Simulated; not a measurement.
# Cu2Bi2, a composed functional: a self-consistent calculation at fixed positions

Program: an electronic-structure code (development build), plane waves with its own PAW datasets. The cell is a known structure type with other elements put in, at an estimated volume. It was generated, and needn't be a real material.

## Input

Lengths are in Å, energies in eV and positions fractional. Keys for the starting density, mixing and convergence are left out.

```yaml
crystal:
  lattice:
    - [3.119512, 0.0, 0.0]
    - [0.0, 4.045973, 0.0]
    - [0.0, 0.0, 6.877759]
  atoms:
    - { symbol: Cu, position: [0.25, 0.75, 0.4527], spin: 1.0 }
    - { symbol: Cu, position: [0.75, 0.25, 0.5473], spin: -1.0 }
    - { symbol: Bi, position: [0.25, 0.25, 0.2213] }
    - { symbol: Bi, position: [0.75, 0.75, 0.7787] }
kpoints:
  mp_grid: { grid: [4, 3, 2], shift: [0, 0, 0] }
magnetization:
  spin_polarized: true
scf:
  occupations: { method: fermi_dirac }
hamiltonian:
  pseudopotentials: { kind: paw }
  xc: { preset: r2scan0, exx: 0.299 }
basis:
  ecutwfc: 500
```

## Result

The hybrid ran on the mesh above. Its free energy and density were then corrected to a 6×5×3 mesh, by adding the change that an r2SCAN run showed between the two meshes.

- Free energy: -38072.2005 eV per cell, -9518.0501 eV per atom (its zero depends on the PAW datasets)
- Valence electrons: 68
- k-points at the start of the run: 12
- Spin: collinear
- Total spin moment of the cell: about 0.2 μB

Electrons near each atom are the smooth valence density's integral over a sphere (radii in Å: Cu 1.40, Bi 1.40). The spheres may overlap, only waves up to 11 Å⁻¹ are summed, and the values aren't ionic charges. The spin moments are the program's own, from other spheres that don't overlap.

| Atom | Electrons | Spin moment, μB |
|---|---|---|
| Cu 1 | 18.77 | 0.02 |
| Cu 2 | 18.77 | 0.02 |
| Bi 3 | 12.92 | 0.03 |
| Bi 4 | 12.92 | 0.03 |

Long-wave Fourier components of the smooth valence density, as the integral over the cell of the density times exp(-iG·r), in electrons:

| h k l | d, Å | Re | Im |
|---|---|---|---|
| 0 0 1 | 6.878 | -29.7 | 0.00 |
| 0 1 1 | 3.487 | -8.74 | 0.00 |
| 0 1 -1 | 3.487 | 8.74 | 0.00 |
| 0 0 2 | 3.439 | 8.81 | 0.00 |
| 1 0 1 | 2.841 | -23.0 | 0.00 |
| 1 0 -1 | 2.841 | 23.0 | 0.00 |
| 0 1 2 | 2.620 | -20.1 | 0.00 |
| 0 1 -2 | 2.620 | 20.1 | 0.00 |
| 1 1 0 | 2.470 | 14.0 | 0.00 |
| 1 -1 0 | 2.470 | -14.0 | 0.00 |
| 1 1 1 | 2.325 | -26.4 | 0.00 |
| 1 1 -1 | 2.325 | -26.4 | 0.00 |
| 1 -1 1 | 2.325 | 26.4 | 0.00 |
| 1 -1 -1 | 2.325 | 26.4 | 0.00 |

This state isn't known to be the ground state. The atoms' spin moments are those before the correction to the finer mesh.
